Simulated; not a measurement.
# Bi2Te2I2, a composed functional: a self-consistent calculation at fixed positions

Program: an electronic-structure code (development build), plane waves with its own PAW datasets. The cell is a known structure type with other elements put in, at an estimated volume. It was generated, and needn't be a real material.

## Input

Lengths are in Å, energies in eV and positions fractional. Keys for the starting density, mixing and convergence are left out.

```yaml
crystal:
  lattice:
    - [7.634318, 0.0, 0.0]
    - [0.412596, 6.015782, 3.964843]
    - [-1.18817, -1.02435, 3.964843]
  atoms:
    - { symbol: Bi, position: [0.75337, 0.51507, 0.61913] }
    - { symbol: Bi, position: [0.24663, 0.48493, 0.38087] }
    - { symbol: Te, position: [0.09445, 0.25352, 0.92048] }
    - { symbol: Te, position: [0.90555, 0.74648, 0.07952] }
    - { symbol: I, position: [0.63647, 0.20036, 0.21804] }
    - { symbol: I, position: [0.36353, 0.79964, 0.78196] }
kpoints:
  mp_grid: { grid: [2, 2, 3], shift: [0, 0, 0] }
magnetization:
  spin_polarized: false
scf:
  occupations: { method: fermi_dirac }
hamiltonian:
  pseudopotentials: { kind: paw }
  xc:
    exchange: pbe
    correlation: pbe
    exx: { coeff: 0.378, omega: 0.335 }
basis:
  ecutwfc: 420
```

## Result

The hybrid ran on the mesh above. Its free energy and density were then corrected to a 3×3×5 mesh, by adding the change that a PBE run showed between the two meshes.

- Free energy: -53819.3170 eV per cell, -8969.8862 eV per atom (its zero depends on the PAW datasets)
- Valence electrons: 96
- k-points at the start of the run: 8
- Spin: not polarised

Electrons near each atom are the smooth valence density's integral over a sphere (radii in Å: Bi 1.40, Te 1.40, I 1.40). The spheres may overlap, only waves up to 11 Å⁻¹ are summed, and the values aren't ionic charges.

| Atom | Electrons |
|---|---|
| Bi 1 | 12.69 |
| Bi 2 | 12.69 |
| Te 3 | 14.11 |
| Te 4 | 14.11 |
| I 5 | 15.09 |
| I 6 | 15.09 |

Long-wave Fourier components of the smooth valence density, as the integral over the cell of the density times exp(-iG·r), in electrons:

| h k l | d, Å | Re | Im |
|---|---|---|---|
| 1 0 0 | 7.247 | 4.24 | 0.00 |
| 0 1 0 | 6.816 | -16.9 | 0.00 |
| 1 1 0 | 5.390 | -3.21 | 0.00 |
| 1 -1 0 | 4.627 | -9.62 | 0.00 |
| 1 0 -1 | 3.965 | 2.19 | 0.00 |
| 0 1 1 | 3.965 | 2.19 | 0.00 |
| 0 0 1 | 3.874 | 10.4 | 0.00 |
| 1 -1 -1 | 3.871 | 10.4 | 0.00 |
| 2 0 0 | 3.623 | -13.8 | 0.00 |
| 2 1 0 | 3.422 | -24.1 | 0.00 |
| 0 2 0 | 3.408 | -21.5 | 0.00 |
| 1 2 0 | 3.282 | 8.71 | 0.00 |
| 1 1 1 | 3.185 | 30.4 | 0.00 |
| 2 0 -1 | 3.184 | 30.4 | 0.00 |

This state isn't known to be the ground state.
